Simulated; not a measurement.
# CoN2C2S2, PBEsol with spin-orbit coupling: a self-consistent calculation at fixed positions

Program: an electronic-structure code (development build), plane waves with its own PAW datasets. The cell is strained, with displaced atoms. It was generated, and needn't be a real material.

## Input

Lengths are in Å, energies in eV and positions fractional. Keys for the starting density, mixing and convergence are left out.

```yaml
crystal:
  lattice:
    - [0.07128, 3.589941, 0.016595]
    - [5.199806, -1.692992, 0.090333]
    - [1.605148, 0.007048, -5.623723]
  atoms:
    - { symbol: Co, position: [0.01044, 0.989374, 0.005966], spin: 3, spin_axis: [0.27446, 0.00121, -0.9616] }
    - { symbol: "N", position: [0.854018, 0.727681, 0.814669] }
    - { symbol: "N", position: [0.150805, 0.275381, 0.165734] }
    - { symbol: C, position: [0.75926, 0.518243, 0.758591] }
    - { symbol: C, position: [0.229981, 0.473736, 0.214438] }
    - { symbol: S, position: [0.61197, 0.228538, 0.728333] }
    - { symbol: S, position: [0.37699, 0.749826, 0.274316] }
kpoints:
  mp_grid: { grid: [5, 4, 3], shift: [0.5, 0.5, 0.5] }
magnetization:
  noncollinear: true
  spin_orbit: true
scf:
  occupations: { method: methfessel_paxton, width: 0.0571 }
hamiltonian:
  pseudopotentials: { kind: paw_fr }
  xc: pbesol
basis:
  ecutwfc: 420
```

## Result

- Free energy: -8111.0241 eV per cell, -1158.7177 eV per atom (its zero depends on the PAW datasets)
- Energy extrapolated to zero smearing: -8111.0240 eV per cell
- Valence electrons: 47
- k-points at the start of the run: 60
- Spin: spinor wavefunctions
- Total spin moment of the cell: about (1.0, 0.0, -0.3) μB

Electrons near each atom are the smooth valence density's integral over a sphere (radii in Å: Co 1.39, N 1.02, C 1.06, S 1.32). The spheres may overlap, only waves up to 11 Å⁻¹ are summed, and the values aren't ionic charges. The spin moments are the program's own, under a smooth weight round each atom that overlaps its neighbours', so an atom can show some of a neighbour's spin and they needn't add up to the total.

| Atom | Electrons | Spin moment (x, y, z), μB |
|---|---|---|
| Co 1 | 16.72 | 0.80, 0.03, -0.27 |
| N 2 | 5.20 | 0.06, 0.00, -0.02 |
| N 3 | 5.39 | 0.05, 0.00, -0.01 |
| C 4 | 4.77 | 0.02, 0.00, -0.01 |
| C 5 | 5.06 | 0.02, 0.00, -0.01 |
| S 6 | 5.77 | 0.03, 0.00, -0.01 |
| S 7 | 5.78 | 0.04, 0.00, -0.01 |

Long-wave Fourier components of the smooth valence density, as its integral over the cell times exp(-iG·r), in electrons:

| h k l | d, Å | Re | Im |
|---|---|---|---|
| 0 0 1 | 5.653 | 19.0 | -0.24 |
| 0 1 0 | 5.058 | 7.97 | 0.90 |
| 0 1 1 | 4.367 | 12.8 | 0.30 |
| 1 0 0 | 3.425 | 13.6 | -1.12 |
| 0 1 -1 | 3.365 | 13.0 | 0.48 |
| 1 -1 0 | 3.339 | 14.1 | -1.60 |
| 1 0 1 | 3.038 | 2.18 | -2.05 |
| 1 -1 -1 | 2.999 | 3.01 | -0.63 |
| 1 0 -1 | 2.832 | 26.0 | -0.88 |
| 0 0 2 | 2.826 | 0.11 | -2.01 |
| 0 1 2 | 2.791 | 9.86 | 0.03 |
| 1 -1 1 | 2.766 | 25.2 | -1.48 |
| 0 2 1 | 2.567 | 13.1 | 1.42 |
| 0 2 0 | 2.529 | 5.54 | 1.32 |

This state isn't known to be the ground state.
